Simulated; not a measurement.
# Br6Ti2Cs2, PBE: a self-consistent calculation at fixed positions

Program: an electronic-structure code (development build), plane waves with its own PAW datasets. The cell matches entry 8103963 of the Crystallography Open Database, at 1.013 times its volume per atom.

## Input

Lengths are in Å, energies in eV and positions fractional. Keys for the starting density, mixing and convergence are left out.

```yaml
crystal:
  lattice:
    - [3.84461, 6.65906, 0.0]
    - [-3.84461, 6.65906, 0.0]
    - [0.0, 0.0, 6.384584]
  atoms:
    - { symbol: Br, position: [0.163, 0.163, 0.25] }
    - { symbol: Br, position: [0.837, 0.326, 0.75] }
    - { symbol: Br, position: [0.674, 0.163, 0.25] }
    - { symbol: Br, position: [0.837, 0.837, 0.75] }
    - { symbol: Br, position: [0.163, 0.674, 0.25] }
    - { symbol: Br, position: [0.326, 0.837, 0.75] }
    - { symbol: Ti, position: [0.0, 0.0, 0.0] }
    - { symbol: Ti, position: [0.0, 0.0, 0.5] }
    - { symbol: Cs, position: [0.3333, 0.3334, 0.75] }
    - { symbol: Cs, position: [0.6666, 0.6667, 0.25] }
kpoints:
  mp_grid: { grid: [3, 3, 3], shift: [0.0, 0.0, 0.0] }
magnetization:
  spin_polarized: false
scf:
  occupations: { method: fermi_dirac }
  lower_state_search: "off"
hamiltonian:
  pseudopotentials: { kind: paw }
  xc: pbe
basis:
  ecutwfc: 420
```

## Result

- Free energy: -33053.5694 eV per cell, -3305.3569 eV per atom (its zero depends on the PAW datasets)
- Energy extrapolated to zero smearing: -33053.3653 eV per cell
- Valence electrons: 84
- k-points at the start of the run: 8
- Spin: not polarised

Electrons near each atom are the smooth valence density's integral over a sphere (radii in Å: Br 1.40, Ti 1.40, Cs 1.40). The spheres may overlap, only waves up to 11 Å⁻¹ are summed, and the values aren't ionic charges.

| Atom | Electrons |
|---|---|
| Br 1 | 6.12 |
| Br 2 | 6.12 |
| Br 3 | 6.12 |
| Br 4 | 6.12 |
| Br 5 | 6.12 |
| Br 6 | 6.12 |
| Ti 7 | 10.73 |
| Ti 8 | 10.73 |
| Cs 9 | 6.68 |
| Cs 10 | 6.68 |

Long-wave Fourier components of the smooth valence density, as its integral over the cell times exp(-iG·r), in electrons:

| h k l | d, Å | Re | Im |
|---|---|---|---|
| 1 1 0 | 6.659 | 21.1 | 0.00 |
| 0 1 0 | 6.659 | 21.1 | 0.00 |
| 1 0 0 | 6.659 | 21.1 | 0.00 |
| 1 1 1 | 4.609 | -1.35 | 0.00 |
| 1 1 -1 | 4.609 | 1.35 | 0.00 |
| 0 1 1 | 4.609 | 1.35 | 0.00 |
| 0 1 -1 | 4.609 | -1.35 | 0.00 |
| 1 0 1 | 4.609 | 1.35 | 0.00 |
| 1 0 -1 | 4.609 | -1.35 | 0.00 |
| 1 2 0 | 3.845 | 17.8 | 0.00 |
| 2 1 0 | 3.845 | 17.8 | 0.00 |
| 1 -1 0 | 3.845 | 17.8 | 0.01 |
| 2 2 0 | 3.329 | 1.95 | 0.00 |
| 0 2 0 | 3.329 | 1.96 | 0.00 |

This state isn't known to be the ground state.
